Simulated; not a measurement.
# Se4SbNa3, PBE: a self-consistent calculation at fixed positions

Program: an electronic-structure code (development build), plane waves with its own PAW datasets. The cell is a crystal's, with a point defect. It was generated, and needn't be a real material. It carries a charge of -2 e.

## Input

Lengths are in Å, energies in eV and positions fractional. Keys for the starting density, mixing and convergence are left out.

```yaml
crystal:
  lattice:
    - [-3.57111, 3.658995, 3.688763]
    - [3.556065, -3.69542, 3.710144]
    - [3.53094, 3.655251, -3.725188]
  atoms:
    - { symbol: Se, position: [0.996328, 0.992127, 0.993224] }
    - { symbol: Sb, position: [0.354954, 0.380005, 0.369936] }
    - { symbol: Se, position: [0.600988, 0.004322, 0.983482] }
    - { symbol: Se, position: [0.011146, 0.004935, 0.604328] }
    - { symbol: Se, position: [0.994704, 0.625887, 0.012374] }
    - { symbol: Na, position: [0.977569, 0.486903, 0.48235] }
    - { symbol: Na, position: [0.508541, 0.013393, 0.504948] }
    - { symbol: Na, position: [0.482927, 0.495053, 0.97369] }
kpoints:
  mp_grid: { grid: [4, 4, 4], shift: [0.0, 0.0, 0.0] }
magnetization:
  spin_polarized: false
scf:
  occupations: { method: tetrahedron }
  lower_state_search: "off"
hamiltonian:
  pseudopotentials: { kind: paw }
  xc: pbe
total_charge: -2
basis:
  ecutwfc: 420
```

## Result

- Free energy: -32807.2689 eV per cell, -4100.9086 eV per atom (its zero depends on the PAW datasets)
- Valence electrons: 108
- k-points at the start of the run: 36
- Spin: not polarised

Electrons near each atom are the smooth valence density's integral over a sphere (radii in Å: Se 1.40, Sb 1.40, Na 1.40). The spheres may overlap, only waves up to 11 Å⁻¹ are summed, and the values aren't ionic charges.

| Atom | Electrons |
|---|---|
| Se 1 | 15.35 |
| Sb 2 | 13.46 |
| Se 3 | 15.12 |
| Se 4 | 15.12 |
| Se 5 | 15.16 |
| Na 6 | 8.35 |
| Na 7 | 8.32 |
| Na 8 | 8.32 |

Long-wave Fourier components of the smooth valence density, as the integral over the cell of the density times exp(-iG·r), in electrons:

| h k l | d, Å | Re | Im |
|---|---|---|---|
| 0 1 -1 | 5.227 | 10.3 | -0.33 |
| 1 0 0 | 5.176 | 14.9 | -1.04 |
| 1 0 -1 | 5.129 | 9.99 | 4.16 |
| 1 -1 0 | 5.118 | 11.0 | -1.34 |
| 0 1 0 | 5.107 | 14.9 | -0.26 |
| 0 0 1 | 5.061 | 13.9 | 1.11 |
| 1 1 -1 | 3.699 | -2.44 | 2.18 |
| 1 -1 1 | 3.657 | -1.91 | 0.00 |
| 1 -1 -1 | 3.543 | -1.60 | -3.73 |
| 0 2 -1 | 3.004 | -0.21 | -24.0 |
| 1 1 -2 | 3.001 | 0.71 | 24.2 |
| 1 -2 1 | 2.994 | -5.04 | 22.9 |
| 2 0 -1 | 2.993 | 2.95 | -22.3 |
| 2 -1 0 | 2.979 | 7.35 | -30.2 |

This state isn't known to be the ground state.
